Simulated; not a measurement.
# Re2TbSb2, PBE: a self-consistent calculation at fixed positions

Program: an electronic-structure code (development build), plane waves with its own PAW datasets. The cell is a known structure type with other elements put in, then strained and with its atoms displaced. It was generated, and needn't be a real material.

## Input

Lengths are in Å, energies in eV and positions fractional. Keys for the starting density, mixing and convergence are left out.

```yaml
crystal:
  lattice:
    - [2.184894, 3.710271, 0.067026]
    - [-2.204406, 3.721536, -0.083239]
    - [0.257653, -0.01605, 7.559295]
  atoms:
    - { symbol: Re, position: [0.323973, 0.352452, 0.623327] }
    - { symbol: Re, position: [0.691963, 0.652784, 0.382386] }
    - { symbol: Tb, position: [0.011818, 0.978642, 0.008397] }
    - { symbol: Sb, position: [0.333793, 0.332242, 0.267755] }
    - { symbol: Sb, position: [0.681949, 0.659996, 0.725831] }
kpoints:
  mp_grid: { grid: [5, 5, 3], shift: [0.0, 0.5, 0.5] }
magnetization:
  spin_polarized: false
scf:
  occupations: { method: fermi_dirac }
  lower_state_search: "off"
hamiltonian:
  pseudopotentials: { kind: paw }
  xc: pbe
basis:
  ecutwfc: 420
```

## Result

- Free energy: -44641.8010 eV per cell, -8928.3602 eV per atom (its zero depends on the PAW datasets)
- Energy extrapolated to zero smearing: -44641.3003 eV per cell
- Valence electrons: 79
- k-points at the start of the run: 38
- Spin: not polarised

Electrons near each atom are the smooth valence density's integral over a sphere (radii in Å: Re 1.40, Tb 1.40, Sb 1.40). The spheres may overlap, only waves up to 11 Å⁻¹ are summed, and the values aren't ionic charges.

| Atom | Electrons |
|---|---|
| Re 1 | 13.61 |
| Re 2 | 13.61 |
| Tb 3 | 16.81 |
| Sb 4 | 13.48 |
| Sb 5 | 13.53 |

Long-wave Fourier components of the smooth valence density, as its integral over the cell times exp(-iG·r), in electrons:

| h k l | d, Å | Re | Im |
|---|---|---|---|
| 0 0 1 | 7.546 | -6.07 | -0.63 |
| 0 1 0 | 3.783 | -9.31 | 1.75 |
| 0 0 2 | 3.773 | -5.69 | -2.29 |
| 1 0 0 | 3.766 | -4.23 | -0.13 |
| 1 1 0 | 3.716 | -7.58 | 1.77 |
| 0 1 -1 | 3.467 | 28.4 | 2.47 |
| 1 0 1 | 3.449 | 13.8 | -2.35 |
| 1 1 -1 | 3.339 | 15.0 | 1.26 |
| 1 1 1 | 3.328 | 25.9 | 0.37 |
| 0 1 1 | 3.302 | 15.2 | -0.28 |
| 1 0 -1 | 3.296 | 24.1 | -1.32 |
| 0 1 -2 | 2.757 | 26.7 | 2.73 |
| 1 0 2 | 2.744 | 8.03 | -0.86 |
| 1 1 -2 | 2.653 | 9.45 | 1.37 |

This state isn't known to be the ground state.
